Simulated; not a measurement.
# MgPt2, a composed functional: a self-consistent calculation at fixed positions

Program: an electronic-structure code (development build), plane waves with its own PAW datasets. The cell is a crystal's, with a point defect. It was generated, and needn't be a real material.

## Input

Lengths are in Å, energies in eV and positions fractional. Keys for the starting density, mixing and convergence are left out.

```yaml
crystal:
  lattice:
    - [3.816934, -0.059935, 0.190757]
    - [-0.059935, 3.765735, -0.005603]
    - [0.182891, -0.005372, 3.672783]
  atoms:
    - { symbol: Mg, position: [0.947794, 0.018539, 0.014808] }
    - { symbol: Pt, position: [0.529657, 0.488273, 0.974248] }
    - { symbol: Pt, position: [0.978286, 0.515481, 0.543954] }
kpoints:
  mp_grid: { grid: [3, 3, 3], shift: [0, 0, 0] }
magnetization:
  spin_polarized: false
scf:
  occupations: { method: fermi_dirac, width: 0.0739 }
hamiltonian:
  pseudopotentials: { kind: paw }
  xc:
    exchange: pbe
    correlation: pbe
    exx: { coeff: 0.451, omega: 0.285 }
basis:
  ecutwfc: 420
```

## Result

The hybrid ran on the mesh above. Its free energy and density were then corrected to a 5×5×5 mesh, by adding the change that a PBE run showed between the two meshes.

- Free energy: -26978.0113 eV per cell, -8992.6704 eV per atom (its zero depends on the PAW datasets)
- Valence electrons: 46
- k-points at the start of the run: 14
- Spin: not polarised

Electrons near each atom are the smooth valence density's integral over a sphere (radii in Å: Mg 1.40, Pt 1.40). The spheres may overlap, only waves up to 11 Å⁻¹ are summed, and the values aren't ionic charges.

| Atom | Electrons |
|---|---|
| Mg 1 | 9.45 |
| Pt 2 | 17.41 |
| Pt 3 | 17.43 |

Long-wave Fourier components of the smooth valence density, as its integral over the cell times exp(-iG·r), in electrons:

| h k l | d, Å | Re | Im |
|---|---|---|---|
| 1 0 0 | 3.801 | 7.48 | 6.75 |
| 0 1 0 | 3.764 | -18.1 | -0.62 |
| 0 0 1 | 3.659 | 7.97 | 4.82 |
| 1 0 1 | 2.778 | -13.4 | 3.35 |
| 1 -1 0 | 2.718 | 5.98 | -1.94 |
| 1 1 0 | 2.634 | 6.40 | -0.09 |
| 0 1 -1 | 2.625 | 6.48 | 2.37 |
| 0 1 1 | 2.623 | 6.06 | -7.07 |
| 1 0 -1 | 2.514 | -10.8 | 2.16 |
| 1 -1 1 | 2.261 | 21.3 | 1.04 |
| 1 1 1 | 2.211 | 20.9 | -0.66 |
| 1 -1 -1 | 2.111 | 17.6 | 3.61 |
| 1 1 -1 | 2.071 | 18.6 | 2.04 |
| 2 0 0 | 1.901 | 15.6 | 2.85 |

This state isn't known to be the ground state.
